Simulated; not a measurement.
# Zr2N2Br2, LDA: a self-consistent calculation at fixed positions

Program: an electronic-structure code (development build), plane waves with its own PAW datasets. The cell is disordered. It was generated, and needn't be a real material.

## Input

Lengths are in Å, energies in eV and positions fractional. Keys for the starting density, mixing and convergence are left out.

```yaml
crystal:
  lattice:
    - [4.640143, 0.330952, 1.280844]
    - [0.27574, 5.404475, -0.184908]
    - [-3.812162, 0.643765, 4.698405]
  atoms:
    - { symbol: Zr, position: [0.404537, 0.84554, 0.523497] }
    - { symbol: Zr, position: [0.76089, 0.624016, 0.17362] }
    - { symbol: "N", position: [0.813783, 0.112148, 0.279631] }
    - { symbol: "N", position: [0.252529, 0.366199, 0.575753] }
    - { symbol: Br, position: [0.157946, 0.469578, 0.921585] }
    - { symbol: Br, position: [0.977687, 0.064432, 0.737773] }
kpoints:
  mp_grid: { grid: [4, 4, 3], shift: [0.0, 0.5, 0.5] }
magnetization:
  spin_polarized: false
scf:
  occupations: { method: fermi_dirac, width: 0.017 }
  lower_state_search: "off"
hamiltonian:
  pseudopotentials: { kind: paw }
  xc: lda
basis:
  ecutwfc: 420
```

## Result

- Free energy: -14282.4069 eV per cell, -2380.4011 eV per atom (its zero depends on the PAW datasets)
- Energy extrapolated to zero smearing: -14282.4028 eV per cell
- Valence electrons: 48
- k-points at the start of the run: 24
- Spin: not polarised

Electrons near each atom are the smooth valence density's integral over a sphere (radii in Å: Zr 1.40, N 1.02, Br 1.40). The spheres may overlap, only waves up to 11 Å⁻¹ are summed, and the values aren't ionic charges.

| Atom | Electrons |
|---|---|
| Zr 1 | 9.60 |
| Zr 2 | 9.62 |
| N 3 | 4.28 |
| N 4 | 4.30 |
| Br 5 | 6.04 |
| Br 6 | 6.01 |

Long-wave Fourier components of the smooth valence density, as its integral over the cell times exp(-iG·r), in electrons:

| h k l | d, Å | Re | Im |
|---|---|---|---|
| 0 0 1 | 5.575 | -5.43 | -1.41 |
| 0 1 0 | 5.357 | -1.22 | 4.58 |
| 1 0 -1 | 4.412 | -6.20 | 5.26 |
| 1 0 0 | 4.400 | 2.45 | -0.01 |
| 0 1 1 | 4.067 | -4.21 | 1.97 |
| 0 1 -1 | 3.687 | -12.3 | -3.78 |
| 1 1 0 | 3.656 | -3.57 | -5.47 |
| 1 1 -1 | 3.512 | -0.19 | 2.10 |
| 1 -1 -1 | 3.308 | 9.73 | -4.60 |
| 1 -1 0 | 3.191 | 1.34 | 7.64 |
| 1 0 -2 | 2.943 | -9.58 | -15.1 |
| 1 0 1 | 2.932 | 16.2 | 7.09 |
| 0 0 2 | 2.788 | -0.14 | -5.66 |
| 1 1 1 | 2.743 | -4.09 | 4.43 |

This state isn't known to be the ground state.
